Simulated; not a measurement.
# Bi2Na6, r2SCAN: a self-consistent calculation at fixed positions

Program: an electronic-structure code (development build), plane waves with its own PAW datasets. The cell is strained, with displaced atoms. It was generated, and needn't be a real material.

## Input

Lengths are in Å, energies in eV and positions fractional. Keys for the starting density, mixing and convergence are left out.

```yaml
crystal:
  lattice:
    - [5.436472, -0.097073, -0.064854]
    - [-2.802304, 4.857801, 0.006542]
    - [-0.114935, -0.052971, 10.066499]
  atoms:
    - { symbol: Bi, position: [0.335757, 0.626094, 0.243358] }
    - { symbol: Bi, position: [0.704339, 0.358721, 0.758142] }
    - { symbol: Na, position: [0.002884, 0.020449, 0.276722] }
    - { symbol: Na, position: [0.018178, 0.018752, 0.725828] }
    - { symbol: Na, position: [0.296874, 0.659648, 0.585686] }
    - { symbol: Na, position: [0.661433, 0.347498, 0.100885] }
    - { symbol: Na, position: [0.375979, 0.682272, 0.929763] }
    - { symbol: Na, position: [0.690325, 0.369429, 0.431474] }
kpoints:
  mp_grid: { grid: [4, 4, 2], shift: [0.5, 0.0, 0.5] }
magnetization:
  spin_polarized: false
scf:
  occupations: { method: fermi_dirac }
  lower_state_search: "off"
hamiltonian:
  pseudopotentials: { kind: paw }
  xc: r2scan
basis:
  ecutwfc: 500
```

## Result

- Free energy: -33757.5453 eV per cell, -4219.6932 eV per atom (its zero depends on the PAW datasets)
- Energy extrapolated to zero smearing: -33757.5448 eV per cell
- Valence electrons: 84
- k-points at the start of the run: 16
- Spin: not polarised

Electrons near each atom are the smooth valence density's integral over a sphere (radii in Å: Bi 1.40, Na 1.40). The spheres may overlap, only waves up to 11 Å⁻¹ are summed, and the values aren't ionic charges.

| Atom | Electrons |
|---|---|
| Bi 1 | 12.94 |
| Bi 2 | 12.91 |
| Na 3 | 8.27 |
| Na 4 | 8.25 |
| Na 5 | 8.21 |
| Na 6 | 8.20 |
| Na 7 | 8.19 |
| Na 8 | 8.21 |

Long-wave Fourier components of the smooth valence density, as the integral over the cell of the density times exp(-iG·r), in electrons:

| h k l | d, Å | Re | Im |
|---|---|---|---|
| 0 0 1 | 10.064 | -1.91 | -0.57 |
| 0 0 2 | 5.032 | -22.6 | -1.92 |
| 0 1 0 | 4.807 | -17.3 | -1.07 |
| 1 -1 0 | 4.803 | -8.17 | 1.60 |
| 1 0 0 | 4.660 | -8.38 | 1.06 |
| 1 -1 -1 | 4.361 | -7.99 | 5.81 |
| 0 1 -1 | 4.357 | -5.31 | -1.15 |
| 0 1 1 | 4.319 | 2.90 | 3.09 |
| 1 -1 1 | 4.309 | 7.13 | -1.99 |
| 1 0 -1 | 4.270 | 0.04 | -2.11 |
| 1 0 1 | 4.187 | -12.5 | 2.99 |
| 1 -1 -2 | 3.501 | -11.9 | -3.77 |
| 0 1 -2 | 3.495 | -9.01 | 2.54 |
| 1 0 -2 | 3.464 | -9.88 | -0.16 |

This state isn't known to be the ground state.
